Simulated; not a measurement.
# P2O8Y2, PBE: a self-consistent calculation at fixed positions

Program: an electronic-structure code (development build), plane waves with its own PAW datasets. The cell is strained, with displaced atoms. It was generated, and needn't be a real material.

## Input

Lengths are in Å, energies in eV and positions fractional. Keys for the starting density, mixing and convergence are left out.

```yaml
crystal:
  lattice:
    - [-3.42871, 3.286804, 2.874185]
    - [3.432061, -3.372946, 2.976163]
    - [3.500658, 3.444894, -2.972344]
  atoms:
    - { symbol: P, position: [0.626059, 0.372311, 0.248003] }
    - { symbol: P, position: [0.379984, 0.627995, 0.752422] }
    - { symbol: O, position: [0.29888, 0.236008, 0.065568] }
    - { symbol: O, position: [0.233741, 0.671079, 0.935931] }
    - { symbol: O, position: [0.671629, 0.232496, 0.437034] }
    - { symbol: O, position: [0.239545, 0.301391, 0.563663] }
    - { symbol: O, position: [0.703962, 0.767511, 0.938259] }
    - { symbol: O, position: [0.77207, 0.703498, 0.43403] }
    - { symbol: O, position: [0.333161, 0.76328, 0.561309] }
    - { symbol: O, position: [0.760403, 0.323248, 0.063054] }
    - { symbol: "Y", position: [0.880443, 0.129905, 0.754004] }
    - { symbol: "Y", position: [0.127023, 0.873519, 0.250782] }
kpoints:
  mp_grid: { grid: [4, 4, 4], shift: [0.0, 0.0, 0.0] }
magnetization:
  spin_polarized: false
scf:
  occupations: { method: fermi_dirac }
  lower_state_search: "off"
hamiltonian:
  pseudopotentials: { kind: paw }
  xc: pbe
basis:
  ecutwfc: 420
```

## Result

- Free energy: -13763.0096 eV per cell, -1146.9175 eV per atom (its zero depends on the PAW datasets)
- Energy extrapolated to zero smearing: -13763.0096 eV per cell
- Valence electrons: 80
- k-points at the start of the run: 36
- Spin: not polarised

Electrons near each atom are the smooth valence density's integral over a sphere (radii in Å: P 1.39, O 0.95, Y 1.40). The spheres may overlap, only waves up to 11 Å⁻¹ are summed, and the values aren't ionic charges.

| Atom | Electrons |
|---|---|
| P 1 | 10.41 |
| P 2 | 10.37 |
| O 3 | 6.02 |
| O 4 | 5.94 |
| O 5 | 5.96 |
| O 6 | 5.94 |
| O 7 | 6.03 |
| O 8 | 5.93 |
| O 9 | 5.97 |
| O 10 | 5.98 |
| Y 11 | 8.98 |
| Y 12 | 8.99 |

Long-wave Fourier components of the smooth valence density, as its integral over the cell times exp(-iG·r), in electrons:

| h k l | d, Å | Re | Im |
|---|---|---|---|
| 0 0 1 | 4.880 | 0.21 | -0.22 |
| 1 -1 0 | 4.778 | -0.17 | 0.09 |
| 0 1 -1 | 4.479 | -0.21 | 0.00 |
| 0 1 0 | 4.473 | 0.21 | -0.14 |
| 1 0 -1 | 4.466 | 0.20 | 0.14 |
| 1 0 0 | 4.351 | 0.11 | -0.09 |
| 1 -1 -1 | 3.466 | 22.0 | -0.02 |
| 1 -1 1 | 3.364 | -21.3 | 0.28 |
| 1 1 -1 | 2.924 | -0.22 | -0.09 |
| 1 0 -2 | 2.758 | 2.66 | -0.50 |
| 0 1 -2 | 2.735 | 3.19 | -0.16 |
| 0 1 1 | 2.731 | -2.39 | -0.38 |
| 1 -2 0 | 2.724 | 2.47 | -0.16 |
| 1 -2 1 | 2.700 | 2.77 | 0.23 |

This state isn't known to be the ground state.
